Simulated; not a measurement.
# Cu5La, r2SCAN with spin-orbit coupling: a self-consistent calculation at fixed positions

Program: an electronic-structure code (development build), plane waves with its own PAW datasets. The cell is a known structure type with other elements put in, then strained and with its atoms displaced. It was generated, and needn't be a real material.

## Input

Lengths are in Å, energies in eV and positions fractional. Keys for the starting density, mixing and convergence are left out.

```yaml
crystal:
  lattice:
    - [2.72189, 4.53731, 0.026452]
    - [-2.803608, 4.58449, -0.060703]
    - [0.069548, -0.01578, 4.183506]
  atoms:
    - { symbol: Cu, position: [0.321884, 0.332101, 0.990069] }
    - { symbol: Cu, position: [0.681909, 0.632002, 0.985601] }
    - { symbol: Cu, position: [0.502765, 0.477067, 0.524134] }
    - { symbol: Cu, position: [0.513696, 0.999068, 0.51821] }
    - { symbol: Cu, position: [0.943847, 0.549786, 0.495756] }
    - { symbol: La, position: [0.034436, 0.990117, 0.977688] }
kpoints:
  mp_grid: { grid: [4, 4, 4], shift: [0.0, 0.5, 0.0] }
magnetization:
  noncollinear: true
  spin_orbit: true
scf:
  occupations: { method: cold, width: 0.0545 }
hamiltonian:
  pseudopotentials: { kind: paw_fr }
  xc: r2scan
basis:
  ecutwfc: 500
```

## Result

- Free energy: -39398.5730 eV per cell, -6566.4288 eV per atom (its zero depends on the PAW datasets)
- Energy extrapolated to zero smearing: -39398.5729 eV per cell
- Valence electrons: 106
- k-points at the start of the run: 32
- Spin: spinor wavefunctions, with every site's spin moment under 0.01 μB

Electrons near each atom are the smooth valence density's integral over a sphere (radii in Å: Cu 1.40, La 1.40). The spheres may overlap, only waves up to 11 Å⁻¹ are summed, and the values aren't ionic charges.

| Atom | Electrons |
|---|---|
| Cu 1 | 18.49 |
| Cu 2 | 18.56 |
| Cu 3 | 18.53 |
| Cu 4 | 18.48 |
| Cu 5 | 18.54 |
| La 6 | 8.10 |

Long-wave Fourier components of the smooth valence density, as its integral over the cell times exp(-iG·r), in electrons:

| h k l | d, Å | Re | Im |
|---|---|---|---|
| 0 1 0 | 4.761 | -28.9 | 1.07 |
| 1 0 0 | 4.688 | -25.6 | 6.29 |
| 1 1 0 | 4.560 | -26.4 | 0.15 |
| 0 0 1 | 4.182 | -10.1 | 7.32 |
| 0 1 -1 | 3.192 | 0.68 | -3.41 |
| 1 0 1 | 3.158 | 6.72 | -12.2 |
| 0 1 1 | 3.094 | 0.97 | -5.20 |
| 1 1 -1 | 3.093 | 4.73 | -4.95 |
| 1 0 -1 | 3.085 | 7.17 | -2.71 |
| 1 1 1 | 3.071 | 4.95 | -4.02 |
| 1 -1 0 | 2.761 | 19.4 | -14.0 |
| 1 2 0 | 2.683 | 16.1 | -0.84 |
| 2 1 0 | 2.644 | 17.3 | -7.62 |
| 0 2 0 | 2.380 | 30.3 | -5.20 |

This state isn't known to be the ground state.
